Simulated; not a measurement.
# W2Cu2Ge6, LDA with spin-orbit coupling: a self-consistent calculation at fixed positions

Program: an electronic-structure code (development build), plane waves with its own PAW datasets. The cell is a known structure type with other elements put in, at an estimated volume. It was generated, and needn't be a real material.

## Input

Lengths are in Å, energies in eV and positions fractional. Keys for the starting density, mixing and convergence are left out.

```yaml
crystal:
  lattice:
    - [0.0, 4.083723, 0.0]
    - [5.734628, -2.041862, 0.0]
    - [2.903309, 0.0, -7.62938]
  atoms:
    - { symbol: W, position: [0.0, 0.0, 0.5] }
    - { symbol: W, position: [0.0, 0.0, 0.0] }
    - { symbol: Cu, position: [0.3893, 0.7786, 0.8058] }
    - { symbol: Cu, position: [0.6107, 0.2214, 0.1942] }
    - { symbol: Ge, position: [0.7504, 0.5008, 0.875] }
    - { symbol: Ge, position: [0.2496, 0.4992, 0.125] }
    - { symbol: Ge, position: [0.25, 0.5, 0.6249] }
    - { symbol: Ge, position: [0.75, 0.5, 0.3751] }
    - { symbol: Ge, position: [0.389, 0.778, 0.3053] }
    - { symbol: Ge, position: [0.611, 0.222, 0.6947] }
kpoints:
  mp_grid: { grid: [5, 4, 3], shift: [0.0, 0.5, 0.5] }
magnetization:
  noncollinear: true
  spin_orbit: true
scf:
  occupations: { method: fermi_dirac }
hamiltonian:
  pseudopotentials: { kind: paw_fr }
  xc: lda
basis:
  ecutwfc: 420
```

## Result

- Free energy: -58703.2818 eV per cell, -5870.3282 eV per atom (its zero depends on the PAW datasets)
- Energy extrapolated to zero smearing: -58703.1248 eV per cell
- Valence electrons: 150
- k-points at the start of the run: 30
- Spin: spinor wavefunctions, with every site's spin moment under 0.01 μB

Electrons near each atom are the smooth valence density's integral over a sphere (radii in Å: W 1.40, Cu 1.40, Ge 1.40). The spheres may overlap, only waves up to 11 Å⁻¹ are summed, and the values aren't ionic charges.

| Atom | Electrons |
|---|---|
| W 1 | 11.99 |
| W 2 | 11.99 |
| Cu 3 | 18.74 |
| Cu 4 | 18.74 |
| Ge 5 | 12.97 |
| Ge 6 | 12.97 |
| Ge 7 | 13.05 |
| Ge 8 | 13.05 |
| Ge 9 | 13.20 |
| Ge 10 | 13.20 |

Long-wave Fourier components of the smooth valence density, as its integral over the cell times exp(-iG·r), in electrons:

| h k l | d, Å | Re | Im |
|---|---|---|---|
| 0 0 1 | 7.629 | 3.56 | 0.00 |
| 0 1 1 | 5.376 | -8.82 | 0.00 |
| 0 1 0 | 5.360 | -15.9 | 0.00 |
| 1 -1 0 | 3.816 | -22.9 | 0.00 |
| 1 0 0 | 3.816 | -22.9 | 0.00 |
| 0 0 2 | 3.815 | -22.8 | 0.00 |
| 0 1 2 | 3.814 | -23.1 | 0.00 |
| 0 1 -1 | 3.796 | 10.1 | 0.00 |
| 1 0 1 | 3.600 | 3.33 | 0.00 |
| 1 -1 -1 | 3.600 | 3.33 | 0.00 |
| 1 0 -1 | 3.252 | -8.58 | 0.00 |
| 1 -1 1 | 3.252 | -8.58 | 0.00 |
| 1 0 2 | 2.887 | 23.6 | 0.00 |
| 1 -1 -2 | 2.887 | 23.6 | 0.00 |

This state isn't known to be the ground state.
